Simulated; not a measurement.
# TeI4, PBE: a self-consistent calculation at fixed positions

Program: an electronic-structure code (development build), plane waves with its own PAW datasets. The system is an isolated atom, molecule or cluster in a periodic box.

## Input

Lengths are in Å, energies in eV and positions fractional. Keys for the starting density, mixing and convergence are left out.

```yaml
crystal:
  lattice:
    - [17.102994, 0.0, 0.0]
    - [0.0, 17.102994, 0.0]
    - [0.0, 0.0, 17.102994]
  atoms:
    - { symbol: Te, position: [0.5, 0.5, 0.5] }
    - { symbol: I, position: [0.667166848, 0.5, 0.5] }
    - { symbol: I, position: [0.5, 0.667166848, 0.5] }
    - { symbol: I, position: [0.332833152, 0.5, 0.5] }
    - { symbol: I, position: [0.5, 0.332833152, 0.5] }
kpoints:
  mp_grid: { grid: [1, 1, 1], shift: [0.0, 0.0, 0.0] }
magnetization:
  spin_polarized: false
scf:
  occupations: { method: gaussian, width: 0.127 }
  lower_state_search: "off"
hamiltonian:
  pseudopotentials: { kind: paw }
  xc: pbe
basis:
  ecutwfc: 420
```

## Result

- Free energy: -37030.8458 eV per cell, -7406.1692 eV per atom (its zero depends on the PAW datasets)
- Energy extrapolated to zero smearing: -37030.8138 eV per cell
- Valence electrons: 84
- k-points at the start of the run: 1
- Spin: not polarised

Electrons near each atom are the smooth valence density's integral over a sphere (radii in Å: Te 1.40, I 1.40). The spheres may overlap, only waves up to 11 Å⁻¹ are summed, and the values aren't ionic charges.

| Atom | Electrons |
|---|---|
| Te 1 | 13.84 |
| I 2 | 15.02 |
| I 3 | 15.02 |
| I 4 | 15.02 |
| I 5 | 15.02 |

Long-wave Fourier components of the smooth valence density, as its integral over the cell times exp(-iG·r), in electrons:

| h k l | d, Å | Re | Im |
|---|---|---|---|
| 0 0 1 | 17.103 | -82.4 | 0.00 |
| 0 1 0 | 17.103 | -65.5 | 0.00 |
| 1 0 0 | 17.103 | -65.5 | 0.00 |
| 0 1 1 | 12.094 | 64.2 | 0.00 |
| 0 1 -1 | 12.094 | 64.2 | 0.00 |
| 1 0 1 | 12.094 | 64.2 | 0.00 |
| 1 0 -1 | 12.094 | 64.2 | 0.00 |
| 1 1 0 | 12.094 | 47.8 | 0.00 |
| 1 -1 0 | 12.094 | 47.8 | 0.00 |
| 1 1 1 | 9.874 | -46.9 | 0.00 |
| 1 1 -1 | 9.874 | -46.9 | 0.00 |
| 1 -1 1 | 9.874 | -46.9 | 0.00 |
| 1 -1 -1 | 9.874 | -46.9 | 0.00 |
| 0 0 2 | 8.552 | 77.7 | 0.00 |

This state isn't known to be the ground state.
